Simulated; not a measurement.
# Sb4Ga4, r2SCAN: a self-consistent calculation at fixed positions

Program: an electronic-structure code (development build), plane waves with its own PAW datasets. The cell is disordered. It was generated, and needn't be a real material.

## Input

Lengths are in Å, energies in eV and positions fractional. Keys for the starting density, mixing and convergence are left out.

```yaml
crystal:
  lattice:
    - [5.772989, 0.345657, -0.762295]
    - [0.089234, 5.861676, -0.27252]
    - [1.345605, 0.541803, 5.930687]
  atoms:
    - { symbol: Sb, position: [0.278, 0.16652, 0.017444] }
    - { symbol: Sb, position: [0.743981, 0.975405, 0.7758] }
    - { symbol: Sb, position: [0.55898, 0.480333, 0.658576] }
    - { symbol: Sb, position: [0.762945, 0.234037, 0.209265] }
    - { symbol: Ga, position: [0.150114, 0.662522, 0.399952] }
    - { symbol: Ga, position: [0.132382, 0.661635, 0.929549] }
    - { symbol: Ga, position: [0.351183, 0.07623, 0.494428] }
    - { symbol: Ga, position: [0.651081, 0.741587, 0.228542] }
kpoints:
  mp_grid: { grid: [3, 3, 3], shift: [0.5, 0.0, 0.0] }
magnetization:
  spin_polarized: false
scf:
  occupations: { method: fermi_dirac }
  lower_state_search: "off"
hamiltonian:
  pseudopotentials: { kind: paw }
  xc: r2scan
basis:
  ecutwfc: 500
```

## Result

- Free energy: -41155.0588 eV per cell, -5144.3823 eV per atom (its zero depends on the PAW datasets)
- Energy extrapolated to zero smearing: -41154.9983 eV per cell
- Valence electrons: 112
- k-points at the start of the run: 14
- Spin: not polarised

Electrons near each atom are the smooth valence density's integral over a sphere (radii in Å: Sb 1.40, Ga 1.40). The spheres may overlap, only waves up to 11 Å⁻¹ are summed, and the values aren't ionic charges.

| Atom | Electrons |
|---|---|
| Sb 1 | 12.99 |
| Sb 2 | 13.00 |
| Sb 3 | 12.99 |
| Sb 4 | 12.99 |
| Ga 5 | 11.68 |
| Ga 6 | 11.73 |
| Ga 7 | 11.78 |
| Ga 8 | 11.78 |

Long-wave Fourier components of the smooth valence density, as its integral over the cell times exp(-iG·r), in electrons:

| h k l | d, Å | Re | Im |
|---|---|---|---|
| 0 0 1 | 6.072 | 2.14 | -4.17 |
| 0 1 0 | 5.845 | 5.10 | 2.66 |
| 1 0 0 | 5.789 | -12.5 | -0.37 |
| 1 0 1 | 4.400 | 12.6 | -3.18 |
| 0 1 1 | 4.297 | 3.03 | -3.32 |
| 1 1 0 | 4.280 | -1.43 | 13.3 |
| 0 1 -1 | 4.131 | 4.02 | -5.14 |
| 1 0 -1 | 4.008 | 8.77 | 5.00 |
| 1 -1 0 | 3.965 | -4.95 | -6.72 |
| 1 1 1 | 3.671 | -18.5 | 8.87 |
| 1 -1 1 | 3.378 | 2.76 | 17.8 |
| 1 1 -1 | 3.348 | 7.37 | -0.18 |
| 1 -1 -1 | 3.265 | 1.78 | -2.63 |
| 0 0 2 | 3.036 | -2.33 | 2.26 |

This state isn't known to be the ground state.
